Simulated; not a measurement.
# Co4Si2O8, a composed functional: a self-consistent calculation at fixed positions

Program: an electronic-structure code (development build), plane waves with its own PAW datasets. The cell is a known structure type with other elements put in, at an estimated volume. It was generated, and needn't be a real material.

## Input

Lengths are in Å, energies in eV and positions fractional. Keys for the starting density, mixing and convergence are left out.

```yaml
crystal:
  lattice:
    - [-2.83450588, 0.0, 4.76587771]
    - [2.83450588, 0.0, 4.76587771]
    - [2.83450588, 5.55171287, 0.0]
  atoms:
    - { symbol: Co, position: [0.48166, 0.48166, 0.25] }
    - { symbol: Co, position: [0.76834, 0.76834, 0.25] }
    - { symbol: Co, position: [0.51834, 0.51834, 0.75] }
    - { symbol: Co, position: [0.23166, 0.23166, 0.75] }
    - { symbol: Si, position: [0.125, 0.125, 0.25] }
    - { symbol: Si, position: [0.875, 0.875, 0.75] }
    - { symbol: O, position: [0.32268, 0.13702, 0.09838] }
    - { symbol: O, position: [0.13702, 0.32268, 0.40162] }
    - { symbol: O, position: [0.2646, 0.7757, 0.40162] }
    - { symbol: O, position: [0.7757, 0.2646, 0.09838] }
    - { symbol: O, position: [0.67732, 0.86298, 0.90162] }
    - { symbol: O, position: [0.86298, 0.67732, 0.59838] }
    - { symbol: O, position: [0.7354, 0.2243, 0.59838] }
    - { symbol: O, position: [0.2243, 0.7354, 0.90162] }
kpoints:
  mp_grid: { grid: [4, 4, 3], shift: [0.0, 0.0, 0.5] }
magnetization:
  spin_polarized: false
scf:
  occupations: { method: cold, width: 0.0574 }
  lower_state_search: "off"
hamiltonian:
  pseudopotentials: { kind: paw }
  xc: { exchange: r2scan, correlation: pbesol }
basis:
  ecutwfc: 500
```

## Result

- Free energy: -26386.6667 eV per cell, -1884.7619 eV per atom (its zero depends on the PAW datasets)
- Energy extrapolated to zero smearing: -26386.6667 eV per cell
- Valence electrons: 124
- k-points at the start of the run: 17
- Spin: not polarised

Electrons near each atom are the smooth valence density's integral over a sphere (radii in Å: Co 1.39, Si 1.40, O 0.95). The spheres may overlap, only waves up to 11 Å⁻¹ are summed, and the values aren't ionic charges.

| Atom | Electrons |
|---|---|
| Co 1 | 16.45 |
| Co 2 | 16.45 |
| Co 3 | 16.45 |
| Co 4 | 16.45 |
| Si 5 | 7.45 |
| Si 6 | 7.45 |
| O 7 | 5.87 |
| O 8 | 5.87 |
| O 9 | 5.87 |
| O 10 | 5.87 |
| O 11 | 5.87 |
| O 12 | 5.87 |
| O 13 | 5.87 |
| O 14 | 5.87 |

Long-wave Fourier components of the smooth valence density, as the integral over the cell of the density times exp(-iG·r), in electrons:

| h k l | d, Å | Re | Im |
|---|---|---|---|
| 0 1 0 | 4.462 | -19.7 | 0.00 |
| 0 1 1 | 4.462 | 19.7 | 0.00 |
| 1 0 0 | 4.462 | -19.7 | 0.00 |
| 1 0 -1 | 4.462 | -19.7 | 0.00 |
| 1 1 1 | 3.616 | 3.51 | 0.00 |
| 1 1 -1 | 3.616 | -3.51 | 0.00 |
| 0 1 2 | 2.947 | 5.76 | 0.00 |
| 0 1 -1 | 2.947 | -5.76 | 0.00 |
| 1 0 1 | 2.947 | 5.76 | 0.00 |
| 1 0 -2 | 2.947 | 5.76 | 0.00 |
| 0 0 2 | 2.776 | -38.3 | 0.00 |
| 1 2 0 | 2.689 | -35.5 | 0.00 |
| 1 2 1 | 2.689 | -35.5 | 0.00 |
| 2 1 0 | 2.689 | -35.5 | 0.00 |

This state isn't known to be the ground state. Spin polarisation was switched off, and a magnetic state may lie much lower.
